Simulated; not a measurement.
# Fe2PrTl2, PBE: a self-consistent calculation at fixed positions

Program: an electronic-structure code (development build), plane waves with its own PAW datasets. The cell is a slab in vacuum. It was generated, and needn't be a real material.

## Input

Lengths are in Å, energies in eV and positions fractional. Keys for the starting density, mixing and convergence are left out.

```yaml
crystal:
  lattice:
    - [6.42578, 0.0, 0.0]
    - [3.201325, -5.568746, 0.0]
    - [0.0, 0.0, 10.34034]
  atoms:
    - { symbol: Fe, position: [0.118205, 0.476681, 0.075133] }
    - { symbol: Fe, position: [0.557758, 0.551702, 0.035367] }
    - { symbol: Pr, position: [0.578241, 0.974113, 0.250422] }
    - { symbol: Tl, position: [0.186764, 0.759996, 0.188376] }
    - { symbol: Tl, position: [0.054975, 0.25842, 0.224049] }
kpoints:
  mp_grid: { grid: [3, 3, 1], shift: [0.0, 0.0, 0.0] }
magnetization:
  spin_polarized: false
scf:
  occupations: { method: fermi_dirac }
  lower_state_search: "off"
hamiltonian:
  pseudopotentials: { kind: paw }
  xc: pbe
basis:
  ecutwfc: 420
```

## Result

- Free energy: -38772.8879 eV per cell, -7754.5776 eV per atom (its zero depends on the PAW datasets)
- Energy extrapolated to zero smearing: -38772.3507 eV per cell
- Valence electrons: 71
- k-points at the start of the run: 5
- Spin: not polarised

Electrons near each atom are the smooth valence density's integral over a sphere (radii in Å: Fe 1.40, Pr 1.40, Tl 1.40). The spheres may overlap, only waves up to 11 Å⁻¹ are summed, and the values aren't ionic charges.

| Atom | Electrons |
|---|---|
| Fe 1 | 15.59 |
| Fe 2 | 15.01 |
| Pr 3 | 10.36 |
| Tl 4 | 11.46 |
| Tl 5 | 11.52 |

Long-wave Fourier components of the smooth valence density, as its integral over the cell times exp(-iG·r), in electrons:

| h k l | d, Å | Re | Im |
|---|---|---|---|
| 0 0 1 | 10.340 | 35.7 | -45.8 |
| 1 0 0 | 5.571 | 2.86 | -13.6 |
| 0 1 0 | 5.569 | -18.2 | 4.03 |
| 1 1 0 | 5.561 | -3.99 | -4.30 |
| 0 0 2 | 5.170 | -5.64 | -28.2 |
| 1 0 1 | 4.904 | -11.7 | -14.3 |
| 1 0 -1 | 4.904 | 10.3 | -0.76 |
| 0 1 1 | 4.903 | -23.9 | 5.15 |
| 0 1 -1 | 4.903 | -25.8 | 4.30 |
| 1 1 1 | 4.898 | 1.38 | 4.61 |
| 1 1 -1 | 4.898 | 4.68 | -8.26 |
| 1 0 2 | 3.790 | -20.2 | -3.27 |
| 1 0 -2 | 3.790 | 2.74 | 11.1 |
| 0 1 2 | 3.789 | -22.0 | 18.9 |

This state isn't known to be the ground state.
